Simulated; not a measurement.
# Mo2O4, PBE +U: a self-consistent calculation at fixed positions

Program: an electronic-structure code (development build), plane waves with its own PAW datasets. The cell is a known structure type with other elements put in, at an estimated volume. It was generated, and needn't be a real material.

## Input

Lengths are in Å, energies in eV and positions fractional. Keys for the starting density, mixing and convergence are left out.

```yaml
crystal:
  lattice:
    - [4.70460535, 0.0, 0.0]
    - [0.0, 4.70460535, 0.0]
    - [0.0, 0.0, 3.09258021]
  atoms:
    - { symbol: Mo, position: [0.0, 0.0, 0.0], spin: 2.0 }
    - { symbol: Mo, position: [0.5, 0.5, 0.5], spin: 2.0 }
    - { symbol: O, position: [0.304, 0.304, 0.0] }
    - { symbol: O, position: [0.696, 0.696, 0.0] }
    - { symbol: O, position: [0.804, 0.196, 0.5] }
    - { symbol: O, position: [0.196, 0.804, 0.5] }
kpoints:
  mp_grid: { grid: [4, 4, 6], shift: [0.0, 0.0, 0.5] }
magnetization:
  spin_polarized: true
scf:
  occupations: { method: fermi_dirac }
hamiltonian:
  pseudopotentials: { kind: paw }
  xc: pbe
  hubbard:
    projectors: all-electron-ortho-atomic
    sites: [{ species: Mo, l: d, u_eff: 1.4 }]
basis:
  ecutwfc: 420
```

## Result

- Free energy: -12179.7757 eV per cell, -2029.9626 eV per atom (its zero depends on the PAW datasets)
- Energy extrapolated to zero smearing: -12179.7525 eV per cell
- Valence electrons: 52
- k-points at the start of the run: 18
- Spin: collinear
- Total spin moment of the cell: about 4.0 μB

Electrons near each atom are the smooth valence density's integral over a sphere (radii in Å: Mo 1.40, O 0.95). The spheres may overlap, only waves up to 11 Å⁻¹ are summed, and the values aren't ionic charges. The spin moments are the program's own, from other spheres that don't overlap.

| Atom | Electrons | Spin moment, μB |
|---|---|---|
| Mo 1 | 13.08 | 1.20 |
| Mo 2 | 13.08 | 1.20 |
| O 3 | 5.78 | 0.00 |
| O 4 | 5.78 | 0.00 |
| O 5 | 5.78 | 0.00 |
| O 6 | 5.78 | 0.00 |

Long-wave Fourier components of the smooth valence density, as its integral over the cell times exp(-iG·r), in electrons:

| h k l | d, Å | Re | Im |
|---|---|---|---|
| 1 1 0 | 3.327 | 18.7 | 0.00 |
| 1 -1 0 | 3.327 | 18.7 | 0.00 |
| 0 1 1 | 2.584 | 7.52 | 0.00 |
| 0 1 -1 | 2.584 | 7.52 | 0.00 |
| 1 0 1 | 2.584 | 7.52 | 0.00 |
| 1 0 -1 | 2.584 | 7.52 | 0.00 |
| 0 2 0 | 2.352 | 0.05 | 0.00 |
| 2 0 0 | 2.352 | 0.05 | 0.00 |
| 1 1 1 | 2.265 | -12.5 | 0.00 |
| 1 1 -1 | 2.265 | -12.5 | 0.00 |
| 1 -1 1 | 2.265 | 12.5 | 0.00 |
| 1 -1 -1 | 2.265 | 12.5 | 0.00 |
| 1 2 0 | 2.104 | 7.73 | 0.00 |
| 1 -2 0 | 2.104 | -7.73 | 0.00 |

This state isn't known to be the ground state.
